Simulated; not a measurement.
# O4Zr2, a composed functional: a self-consistent calculation at fixed positions

Program: an electronic-structure code (development build), plane waves with its own PAW datasets. The cell is strained, with displaced atoms. It was generated, and needn't be a real material.

## Input

Lengths are in Å, energies in eV and positions fractional. Keys for the starting density, mixing and convergence are left out.

```yaml
crystal:
  lattice:
    - [3.57275942, 0.01138357, 0.0329477]
    - [0.01138357, 3.52964262, -0.02456496]
    - [0.04753526, -0.03544107, 5.19644216]
  atoms:
    - { symbol: O, position: [0.99966232, 0.49457558, 0.05084824] }
    - { symbol: O, position: [0.98295157, 0.50763558, 0.55008815] }
    - { symbol: O, position: [0.49879859, 0.00419084, 0.4506797] }
    - { symbol: O, position: [0.49332004, 0.00425118, 0.95833564] }
    - { symbol: Zr, position: [0.0008056, 0.00697795, 0.00600781] }
    - { symbol: Zr, position: [0.49814487, 0.50692441, 0.49909626] }
kpoints:
  mp_grid: { grid: [3, 3, 2], shift: [0, 0, 0] }
magnetization:
  spin_polarized: false
scf:
  occupations: { method: fermi_dirac }
hamiltonian:
  pseudopotentials: { kind: paw }
  xc: { exchange: pbe, correlation: pbe, exx: { coeff: 0.105 } }
basis:
  ecutwfc: 420
```

## Result

The hybrid ran on the mesh above. Its free energy and density were then corrected to a 5×5×4 mesh, by adding the change that a PBE run showed between the two meshes.

- Free energy: -10638.5517 eV per cell, -1773.0920 eV per atom (its zero depends on the PAW datasets)
- Valence electrons: 48
- k-points at the start of the run: 10
- Spin: not polarised

Electrons near each atom are the smooth valence density's integral over a sphere (radii in Å: O 0.95, Zr 1.40). The spheres may overlap, only waves up to 11 Å⁻¹ are summed, and the values aren't ionic charges.

| Atom | Electrons |
|---|---|
| O 1 | 6.10 |
| O 2 | 6.05 |
| O 3 | 6.09 |
| O 4 | 6.06 |
| Zr 5 | 12.22 |
| Zr 6 | 12.18 |

Long-wave Fourier components of the smooth valence density, as its integral over the cell times exp(-iG·r), in electrons:

| h k l | d, Å | Re | Im |
|---|---|---|---|
| 0 0 1 | 5.195 | 0.07 | -0.67 |
| 1 0 0 | 3.572 | -0.03 | 0.19 |
| 0 1 0 | 3.529 | 0.01 | -0.20 |
| 1 0 1 | 2.969 | 11.6 | -0.58 |
| 0 1 -1 | 2.938 | 11.8 | -0.49 |
| 1 0 -1 | 2.919 | 11.6 | -0.56 |
| 0 1 1 | 2.901 | 11.4 | -1.22 |
| 0 0 2 | 2.598 | 24.1 | -0.77 |
| 1 1 0 | 2.519 | -6.71 | -0.76 |
| 1 -1 0 | 2.502 | -6.64 | -0.47 |
| 1 -1 1 | 2.275 | 0.17 | 0.48 |
| 1 1 1 | 2.269 | 0.00 | -0.10 |
| 1 1 -1 | 2.264 | -0.11 | -0.12 |
| 1 -1 -1 | 2.235 | -0.32 | 0.42 |

This state isn't known to be the ground state.
